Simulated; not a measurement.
# Br6Yb2, r2SCAN: a self-consistent calculation at fixed positions

Program: an electronic-structure code (development build), plane waves with its own PAW datasets. The cell is a known structure type with other elements put in, at an estimated volume. It was generated, and needn't be a real material.

## Input

Lengths are in Å, energies in eV and positions fractional. Keys for the starting density, mixing and convergence are left out.

```yaml
crystal:
  lattice:
    - [6.61236465, 0.0, 0.0]
    - [-3.30618282, 5.72648347, 0.0]
    - [-3.30618282, 1.90882749, 6.33949008]
  atoms:
    - { symbol: Br, position: [0.7321, 0.9209, 0.2391] }
    - { symbol: Br, position: [0.0791, 0.5721, 0.2391] }
    - { symbol: Br, position: [0.4279, 0.2679, 0.2391] }
    - { symbol: Br, position: [0.2679, 0.0791, 0.7609] }
    - { symbol: Br, position: [0.9209, 0.4279, 0.7609] }
    - { symbol: Br, position: [0.5721, 0.7321, 0.7609] }
    - { symbol: Yb, position: [0.3336, 0.6664, 0.0008] }
    - { symbol: Yb, position: [0.6664, 0.3336, 0.9992] }
kpoints:
  mp_grid: { grid: [4, 4, 3], shift: [0.0, 0.0, 0.5] }
magnetization:
  spin_polarized: false
scf:
  occupations: { method: methfessel_paxton, width: 0.0586 }
  lower_state_search: standard
hamiltonian:
  pseudopotentials: { kind: paw }
  xc: r2scan
basis:
  ecutwfc: 500
```

## Result

- Free energy: -44382.3113 eV per cell, -5547.7889 eV per atom (its zero depends on the PAW datasets)
- Energy extrapolated to zero smearing: -44382.3102 eV per cell
- Valence electrons: 90
- k-points at the start of the run: 26
- Spin: not polarised

Electrons near each atom are the smooth valence density's integral over a sphere (radii in Å: Br 1.40, Yb 1.40). The spheres may overlap, only waves up to 11 Å⁻¹ are summed, and the values aren't ionic charges.

| Atom | Electrons |
|---|---|
| Br 1 | 6.19 |
| Br 2 | 6.19 |
| Br 3 | 6.19 |
| Br 4 | 6.19 |
| Br 5 | 6.19 |
| Br 6 | 6.19 |
| Yb 7 | 22.18 |
| Yb 8 | 22.18 |

Long-wave Fourier components of the smooth valence density, as its integral over the cell times exp(-iG·r), in electrons:

| h k l | d, Å | Re | Im |
|---|---|---|---|
| 0 0 1 | 6.340 | 45.3 | 0.00 |
| 0 1 0 | 5.483 | -22.2 | 0.00 |
| 1 -1 -1 | 5.483 | -22.2 | 0.00 |
| 1 0 0 | 5.483 | -22.2 | 0.00 |
| 1 0 -1 | 4.906 | -20.9 | 0.00 |
| 1 -1 0 | 4.906 | -20.9 | 0.00 |
| 0 1 1 | 4.906 | -20.9 | 0.00 |
| 0 1 -1 | 3.658 | -17.7 | 0.00 |
| 1 0 1 | 3.658 | -17.7 | 0.00 |
| 1 -1 -2 | 3.658 | -17.7 | 0.00 |
| 1 -2 -1 | 3.306 | 24.5 | 0.00 |
| 1 1 0 | 3.306 | 24.4 | 0.00 |
| 2 -1 -1 | 3.306 | 24.4 | 0.00 |
| 0 0 2 | 3.170 | 15.1 | 0.00 |

This state isn't known to be the ground state.
